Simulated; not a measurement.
# Y2Br4Cu2, PBE: a self-consistent calculation at fixed positions

Program: an electronic-structure code (development build), plane waves with its own PAW datasets. The cell is a known structure type with other elements put in, then strained and with its atoms displaced. It was generated, and needn't be a real material.

## Input

Lengths are in Å, energies in eV and positions fractional. Keys for the starting density, mixing and convergence are left out.

```yaml
crystal:
  lattice:
    - [2.173365, 3.83787, -0.029627]
    - [-2.189778, 3.847346, 0.018236]
    - [-0.154232, -0.021193, 13.939889]
  atoms:
    - { symbol: "Y", position: [0.99115, 0.992513, 0.002652] }
    - { symbol: "Y", position: [0.999102, 0.996105, 0.503231] }
    - { symbol: Br, position: [0.333754, 0.314345, 0.089512] }
    - { symbol: Br, position: [0.669054, 0.67119, 0.590324] }
    - { symbol: Br, position: [0.333639, 0.340516, 0.410809] }
    - { symbol: Br, position: [0.674935, 0.660231, 0.909496] }
    - { symbol: Cu, position: [0.337781, 0.336457, 0.248669] }
    - { symbol: Cu, position: [0.654388, 0.691744, 0.747712] }
kpoints:
  mp_grid: { grid: [5, 5, 2], shift: [0.0, 0.5, 0.5] }
magnetization:
  spin_polarized: false
scf:
  occupations: { method: fermi_dirac }
  lower_state_search: "off"
hamiltonian:
  pseudopotentials: { kind: paw }
  xc: pbe
basis:
  ecutwfc: 420
```

## Result

- Free energy: -32082.4120 eV per cell, -4010.3015 eV per atom (its zero depends on the PAW datasets)
- Energy extrapolated to zero smearing: -32082.2940 eV per cell
- Valence electrons: 88
- k-points at the start of the run: 25
- Spin: not polarised

Electrons near each atom are the smooth valence density's integral over a sphere (radii in Å: Y 1.40, Br 1.40, Cu 1.40). The spheres may overlap, only waves up to 11 Å⁻¹ are summed, and the values aren't ionic charges.

| Atom | Electrons |
|---|---|
| Y 1 | 9.00 |
| Y 2 | 9.00 |
| Br 3 | 6.32 |
| Br 4 | 6.34 |
| Br 5 | 6.27 |
| Br 6 | 6.28 |
| Cu 7 | 18.53 |
| Cu 8 | 18.56 |

Long-wave Fourier components of the smooth valence density, as its integral over the cell times exp(-iG·r), in electrons:

| h k l | d, Å | Re | Im |
|---|---|---|---|
| 0 0 1 | 13.937 | -0.12 | 0.11 |
| 0 0 2 | 6.969 | -7.44 | -1.50 |
| 0 0 3 | 4.646 | 0.26 | 0.08 |
| 1 1 0 | 3.843 | -11.5 | 1.90 |
| 0 1 0 | 3.801 | -8.41 | 1.57 |
| 1 0 0 | 3.787 | -11.8 | 0.12 |
| 1 1 -1 | 3.707 | -34.4 | 2.14 |
| 1 1 1 | 3.701 | 33.7 | -1.29 |
| 0 1 1 | 3.683 | -35.0 | 1.80 |
| 1 0 -1 | 3.673 | 33.7 | 0.60 |
| 0 1 -1 | 3.651 | 35.4 | -2.88 |
| 1 0 1 | 3.635 | -33.2 | -0.42 |
| 0 0 4 | 3.484 | 34.4 | 0.51 |
| 1 1 -2 | 3.369 | 24.7 | -0.58 |

This state isn't known to be the ground state.
